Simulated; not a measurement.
# Zr2Si4, a composed functional: a self-consistent calculation at fixed positions

Program: an electronic-structure code (development build), plane waves with its own PAW datasets. The cell matches entry 1010265 of the Crystallography Open Database, at 0.974 times its volume per atom.

## Input

Lengths are in Å, energies in eV and positions fractional. Keys for the starting density, mixing and convergence are left out.

```yaml
crystal:
  lattice:
    - [1.84361374, 7.24064429, 0.0]
    - [1.84361374, -7.24064429, 0.0]
    - [0.0, 0.0, -3.63766798]
  atoms:
    - { symbol: Zr, position: [0.106, 0.894, 0.75] }
    - { symbol: Zr, position: [0.894, 0.106, 0.25] }
    - { symbol: Si, position: [0.75, 0.25, 0.75] }
    - { symbol: Si, position: [0.25, 0.75, 0.25] }
    - { symbol: Si, position: [0.355, 0.645, 0.75] }
    - { symbol: Si, position: [0.645, 0.355, 0.25] }
kpoints:
  mp_grid: { grid: [5, 5, 5], shift: [0.5, 0.5, 0.0] }
magnetization:
  spin_polarized: false
scf:
  occupations: { method: fermi_dirac, width: 0.055 }
  lower_state_search: "off"
hamiltonian:
  pseudopotentials: { kind: paw }
  xc: { exchange: r2scan, correlation: pbesol }
basis:
  ecutwfc: 500
```

## Result

- Free energy: -10967.3808 eV per cell, -1827.8968 eV per atom (its zero depends on the PAW datasets)
- Energy extrapolated to zero smearing: -10967.3635 eV per cell
- Valence electrons: 40
- k-points at the start of the run: 27
- Spin: not polarised

Electrons near each atom are the smooth valence density's integral over a sphere (radii in Å: Zr 1.40, Si 1.40). The spheres may overlap, only waves up to 11 Å⁻¹ are summed, and the values aren't ionic charges.

| Atom | Electrons |
|---|---|
| Zr 1 | 10.28 |
| Zr 2 | 10.28 |
| Si 3 | 4.17 |
| Si 4 | 4.17 |
| Si 5 | 4.03 |
| Si 6 | 4.03 |

Long-wave Fourier components of the smooth valence density, as its integral over the cell times exp(-iG·r), in electrons:

| h k l | d, Å | Re | Im |
|---|---|---|---|
| 1 -1 0 | 7.241 | -3.13 | 0.00 |
| 2 -2 0 | 3.620 | -12.6 | 0.00 |
| 0 1 0 | 3.573 | 9.11 | 0.00 |
| 1 0 0 | 3.573 | 9.11 | 0.00 |
| 1 -1 1 | 3.251 | 9.95 | 0.00 |
| 1 -1 -1 | 3.251 | -9.95 | 0.00 |
| 1 -2 0 | 2.930 | -3.11 | 0.00 |
| 2 -1 0 | 2.930 | -3.11 | 0.00 |
| 2 -2 1 | 2.566 | 4.75 | 0.00 |
| 2 -2 -1 | 2.566 | -4.75 | 0.00 |
| 0 1 1 | 2.549 | -5.64 | 0.00 |
| 0 1 -1 | 2.549 | 5.64 | 0.00 |
| 1 0 1 | 2.549 | 5.64 | 0.00 |
| 1 0 -1 | 2.549 | -5.64 | 0.00 |

This state isn't known to be the ground state.
